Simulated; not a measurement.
# Pt4As4S4, r2SCAN with spin-orbit coupling: a self-consistent calculation at fixed positions

Program: an electronic-structure code (development build), plane waves with its own PAW datasets. The cell is a known structure type with other elements put in, then strained and with its atoms displaced. It was generated, and needn't be a real material.

## Input

Lengths are in Å, energies in eV and positions fractional. Keys for the starting density, mixing and convergence are left out.

```yaml
crystal:
  lattice:
    - [5.879738, 0.014415, -0.000144]
    - [0.014415, 5.843072, -0.01812]
    - [-0.000144, -0.01812, 5.844177]
  atoms:
    - { symbol: Pt, position: [0.971919, 0.992529, 0.971223] }
    - { symbol: Pt, position: [0.538711, 0.007623, 0.49634] }
    - { symbol: Pt, position: [0.476309, 0.542707, 0.03535] }
    - { symbol: Pt, position: [0.006673, 0.475626, 0.489957] }
    - { symbol: As, position: [0.63439, 0.596811, 0.622681] }
    - { symbol: As, position: [0.883082, 0.379467, 0.082178] }
    - { symbol: As, position: [0.113784, 0.884911, 0.42919] }
    - { symbol: As, position: [0.371658, 0.121225, 0.869344] }
    - { symbol: S, position: [0.39345, 0.376848, 0.339816] }
    - { symbol: S, position: [0.117319, 0.626976, 0.862253] }
    - { symbol: S, position: [0.916942, 0.067939, 0.636171] }
    - { symbol: S, position: [0.636944, 0.926752, 0.113406] }
kpoints:
  mp_grid: { grid: [3, 3, 3], shift: [0.0, 0.0, 0.0] }
magnetization:
  noncollinear: true
  spin_orbit: true
scf:
  occupations: { method: fermi_dirac, width: 0.0123 }
hamiltonian:
  pseudopotentials: { kind: paw_fr }
  xc: r2scan
basis:
  ecutwfc: 500
```

## Result

- Free energy: -73116.3037 eV per cell, -6093.0253 eV per atom (its zero depends on the PAW datasets)
- Energy extrapolated to zero smearing: -73116.3017 eV per cell
- Valence electrons: 156
- k-points at the start of the run: 14
- Spin: spinor wavefunctions, with every site's spin moment under 0.01 μB

Electrons near each atom are the smooth valence density's integral over a sphere (radii in Å: Pt 1.40, As 1.40, S 1.32). The spheres may overlap, only waves up to 11 Å⁻¹ are summed, and the values aren't ionic charges.

| Atom | Electrons |
|---|---|
| Pt 1 | 17.74 |
| Pt 2 | 17.22 |
| Pt 3 | 17.40 |
| Pt 4 | 17.18 |
| As 5 | 14.13 |
| As 6 | 14.23 |
| As 7 | 14.52 |
| As 8 | 14.14 |
| S 9 | 5.75 |
| S 10 | 5.58 |
| S 11 | 6.31 |
| S 12 | 5.75 |

Long-wave Fourier components of the smooth valence density, as its integral over the cell times exp(-iG·r), in electrons:

| h k l | d, Å | Re | Im |
|---|---|---|---|
| 1 0 0 | 5.880 | 2.98 | 3.85 |
| 0 0 1 | 5.844 | -0.57 | 4.71 |
| 0 1 0 | 5.843 | 1.53 | 0.08 |
| 1 1 0 | 4.155 | 1.29 | -10.8 |
| 1 0 -1 | 4.145 | -1.56 | 6.06 |
| 1 0 1 | 4.145 | -1.12 | -6.18 |
| 0 1 -1 | 4.145 | -1.41 | -18.7 |
| 1 -1 0 | 4.134 | 1.70 | -7.42 |
| 0 1 1 | 4.119 | -3.10 | -5.78 |
| 1 1 -1 | 3.393 | 20.9 | 5.09 |
| 1 -1 1 | 3.382 | 28.4 | 16.2 |
| 1 1 1 | 3.379 | 25.9 | -8.83 |
| 1 -1 -1 | 3.368 | 16.3 | -3.03 |
| 2 0 0 | 2.940 | 42.7 | 0.72 |

This state isn't known to be the ground state.
